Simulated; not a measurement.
# Si4F8, PBE: a self-consistent calculation at fixed positions

Program: an electronic-structure code (development build), plane waves with its own PAW datasets. The cell is a known structure type with other elements put in, then strained and with its atoms displaced. It was generated, and needn't be a real material.

## Input

Lengths are in Å, energies in eV and positions fractional. Keys for the starting density, mixing and convergence are left out.

```yaml
crystal:
  lattice:
    - [6.03861, -0.145415, 0.078933]
    - [-0.173087, 7.2439, 0.00556]
    - [-1.081966, 0.031699, 4.980573]
  atoms:
    - { symbol: Si, position: [0.641165, 0.067029, 0.477014] }
    - { symbol: Si, position: [0.848099, 0.554838, 0.018906] }
    - { symbol: Si, position: [0.357494, 0.949986, 0.503923] }
    - { symbol: Si, position: [0.130386, 0.434026, 0.982336] }
    - { symbol: F, position: [0.728351, 0.181652, 0.667004] }
    - { symbol: F, position: [0.777496, 0.712899, 0.823456] }
    - { symbol: F, position: [0.264384, 0.807545, 0.316522] }
    - { symbol: F, position: [0.243716, 0.29676, 0.200655] }
    - { symbol: F, position: [0.757609, 0.042535, 0.277541] }
    - { symbol: F, position: [0.751849, 0.539494, 0.226662] }
    - { symbol: F, position: [0.229277, 0.965205, 0.712002] }
    - { symbol: F, position: [0.252733, 0.481495, 0.795707] }
kpoints:
  mp_grid: { grid: [3, 3, 4], shift: [0.5, 0.5, 0.5] }
magnetization:
  spin_polarized: false
scf:
  occupations: { method: fermi_dirac }
  lower_state_search: "off"
hamiltonian:
  pseudopotentials: { kind: paw }
  xc: pbe
basis:
  ecutwfc: 420
```

## Result

- Free energy: -8998.8841 eV per cell, -749.9070 eV per atom (its zero depends on the PAW datasets)
- Energy extrapolated to zero smearing: -8998.8823 eV per cell
- Valence electrons: 72
- k-points at the start of the run: 18
- Spin: not polarised

Electrons near each atom are the smooth valence density's integral over a sphere (radii in Å: Si 1.40, F 0.96). The spheres may overlap, only waves up to 11 Å⁻¹ are summed, and the values aren't ionic charges.

| Atom | Electrons |
|---|---|
| Si 1 | 10.06 |
| Si 2 | 8.55 |
| Si 3 | 8.31 |
| Si 4 | 8.00 |
| F 5 | 7.02 |
| F 6 | 6.83 |
| F 7 | 6.91 |
| F 8 | 6.81 |
| F 9 | 6.96 |
| F 10 | 7.00 |
| F 11 | 6.90 |
| F 12 | 6.96 |

Long-wave Fourier components of the smooth valence density, as its integral over the cell times exp(-iG·r), in electrons:

| h k l | d, Å | Re | Im |
|---|---|---|---|
| 0 1 0 | 7.238 | 1.59 | 0.36 |
| 1 0 0 | 5.913 | 1.01 | 0.10 |
| 0 0 1 | 4.994 | -0.88 | -1.23 |
| 1 -1 0 | 4.687 | -5.60 | -0.58 |
| 1 1 0 | 4.478 | -5.00 | 1.75 |
| 1 0 -1 | 4.256 | 4.48 | -0.95 |
| 0 1 1 | 4.115 | -17.1 | 1.84 |
| 0 1 -1 | 4.106 | -13.9 | 0.82 |
| 1 -1 -1 | 3.727 | 10.8 | 0.50 |
| 0 2 0 | 3.619 | 7.64 | -1.99 |
| 1 1 -1 | 3.613 | -8.09 | -0.23 |
| 1 0 1 | 3.488 | 6.87 | 0.86 |
| 1 -1 1 | 3.174 | 11.3 | 0.68 |
| 1 -2 0 | 3.152 | -23.8 | -0.72 |

This state isn't known to be the ground state.
